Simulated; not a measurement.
# Ge4Cu2Fe4, r2SCAN: a self-consistent calculation at fixed positions

Program: an electronic-structure code (development build), plane waves with its own PAW datasets. The cell is strained, with displaced atoms. It was generated, and needn't be a real material.

## Input

Lengths are in Å, energies in eV and positions fractional. Keys for the starting density, mixing and convergence are left out.

```yaml
crystal:
  lattice:
    - [4.970058, 0.000263, -0.018787]
    - [0.00021, 4.020391, -0.016903]
    - [-0.025577, -0.028854, 6.840864]
  atoms:
    - { symbol: Ge, position: [0.259349, 0.50329, 0.786862] }
    - { symbol: Ge, position: [0.765048, 0.486294, 0.167841] }
    - { symbol: Cu, position: [0.041419, 0.986833, 0.998855] }
    - { symbol: Cu, position: [0.471405, 0.006041, 0.973205] }
    - { symbol: Fe, position: [0.200778, 0.428927, 0.15382] }
    - { symbol: Fe, position: [0.71976, 0.517734, 0.845565] }
    - { symbol: Fe, position: [0.007718, 0.568938, 0.495062] }
    - { symbol: Fe, position: [0.499927, 0.468868, 0.526404] }
    - { symbol: Ge, position: [0.246622, 0.992118, 0.355465] }
    - { symbol: Ge, position: [0.752663, 0.049923, 0.646303] }
kpoints:
  mp_grid: { grid: [4, 5, 3], shift: [0.5, 0.5, 0.0] }
magnetization:
  spin_polarized: false
scf:
  occupations: { method: gaussian, width: 0.0121 }
  lower_state_search: "off"
hamiltonian:
  pseudopotentials: { kind: paw }
  xc: r2scan
basis:
  ecutwfc: 500
```

## Result

- Free energy: -48412.9256 eV per cell, -4841.2926 eV per atom (its zero depends on the PAW datasets)
- Energy extrapolated to zero smearing: -48412.9250 eV per cell
- Valence electrons: 158
- k-points at the start of the run: 30
- Spin: not polarised

Electrons near each atom are the smooth valence density's integral over a sphere (radii in Å: Ge 1.40, Cu 1.40, Fe 1.40). The spheres may overlap, only waves up to 11 Å⁻¹ are summed, and the values aren't ionic charges.

| Atom | Electrons |
|---|---|
| Ge 1 | 13.48 |
| Ge 2 | 13.29 |
| Cu 3 | 19.05 |
| Cu 4 | 18.95 |
| Fe 5 | 16.30 |
| Fe 6 | 16.27 |
| Fe 7 | 16.07 |
| Fe 8 | 16.19 |
| Ge 9 | 13.20 |
| Ge 10 | 13.24 |

Long-wave Fourier components of the smooth valence density, as its integral over the cell times exp(-iG·r), in electrons:

| h k l | d, Å | Re | Im |
|---|---|---|---|
| 0 0 1 | 6.840 | 16.5 | 6.58 |
| 1 0 0 | 4.970 | 2.19 | -7.76 |
| 1 0 -1 | 4.035 | 18.5 | 9.00 |
| 0 1 0 | 4.020 | -18.0 | -4.17 |
| 1 0 1 | 4.006 | -16.9 | -15.4 |
| 0 1 -1 | 3.479 | 23.6 | -1.78 |
| 0 1 1 | 3.453 | 17.7 | -4.55 |
| 0 0 2 | 3.420 | 25.2 | -2.22 |
| 1 1 0 | 3.126 | -1.52 | -0.63 |
| 1 -1 0 | 3.126 | 0.71 | -14.9 |
| 1 1 -1 | 2.855 | 8.93 | -25.5 |
| 1 -1 1 | 2.845 | -9.90 | -2.07 |
| 1 -1 -1 | 2.841 | 16.1 | -4.49 |
| 1 1 1 | 2.831 | -22.5 | -6.09 |

This state isn't known to be the ground state.
